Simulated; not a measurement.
# Te6WBa2Ru, r2SCAN: a self-consistent calculation at fixed positions

Program: an electronic-structure code (development build), plane waves with its own PAW datasets. The cell is a known structure type with other elements put in, at an estimated volume. It was generated, and needn't be a real material.

## Input

Lengths are in Å, energies in eV and positions fractional. Keys for the starting density, mixing and convergence are left out.

```yaml
crystal:
  lattice:
    - [0.0, 5.148538, 5.148538]
    - [5.148538, 0.0, 5.148538]
    - [5.148538, 5.148538, 0.0]
  atoms:
    - { symbol: Te, position: [0.77, 0.23, 0.23] }
    - { symbol: Te, position: [0.23, 0.77, 0.23] }
    - { symbol: Te, position: [0.23, 0.77, 0.77] }
    - { symbol: Te, position: [0.77, 0.23, 0.77] }
    - { symbol: Te, position: [0.23, 0.23, 0.77] }
    - { symbol: Te, position: [0.77, 0.77, 0.23] }
    - { symbol: W, position: [0.0, 0.0, 0.0] }
    - { symbol: Ba, position: [0.25, 0.25, 0.25] }
    - { symbol: Ba, position: [0.75, 0.75, 0.75] }
    - { symbol: Ru, position: [0.5, 0.5, 0.5] }
kpoints:
  mp_grid: { grid: [3, 3, 3], shift: [0.0, 0.0, 0.0] }
magnetization:
  spin_polarized: false
scf:
  occupations: { method: tetrahedron }
  lower_state_search: "off"
hamiltonian:
  pseudopotentials: { kind: paw }
  xc: r2scan
basis:
  ecutwfc: 500
```

## Result

- Free energy: -70183.2454 eV per cell, -7018.3245 eV per atom (its zero depends on the PAW datasets)
- Valence electrons: 146
- k-points at the start of the run: 4
- Spin: not polarised

Electrons near each atom are the smooth valence density's integral over a sphere (radii in Å: Te 1.40, W 1.40, Ba 1.40, Ru 1.40). The spheres may overlap, only waves up to 11 Å⁻¹ are summed, and the values aren't ionic charges.

| Atom | Electrons |
|---|---|
| Te 1 | 14.44 |
| Te 2 | 14.44 |
| Te 3 | 14.44 |
| Te 4 | 14.44 |
| Te 5 | 14.44 |
| Te 6 | 14.44 |
| W 7 | 13.77 |
| Ba 8 | 7.34 |
| Ba 9 | 7.34 |
| Ru 10 | 14.94 |

Long-wave Fourier components of the smooth valence density, as its integral over the cell times exp(-iG·r), in electrons:

| h k l | d, Å | Re | Im |
|---|---|---|---|
| 0 0 1 | 5.945 | 8.03 | 0.00 |
| 0 1 0 | 5.945 | 8.03 | 0.00 |
| 1 0 0 | 5.945 | 8.03 | 0.00 |
| 1 1 1 | 5.945 | 8.03 | 0.00 |
| 0 1 1 | 5.149 | 38.3 | 0.00 |
| 1 0 1 | 5.149 | 38.3 | 0.00 |
| 1 1 0 | 5.149 | 38.3 | 0.00 |
| 0 1 -1 | 3.641 | 8.74 | 0.00 |
| 1 0 -1 | 3.641 | 8.74 | 0.00 |
| 1 1 2 | 3.641 | 8.74 | 0.00 |
| 1 -1 0 | 3.641 | 8.74 | 0.00 |
| 1 2 1 | 3.641 | 8.74 | 0.00 |
| 2 1 1 | 3.641 | 8.74 | 0.00 |
| 0 1 2 | 3.105 | -4.45 | 0.00 |

This state isn't known to be the ground state.
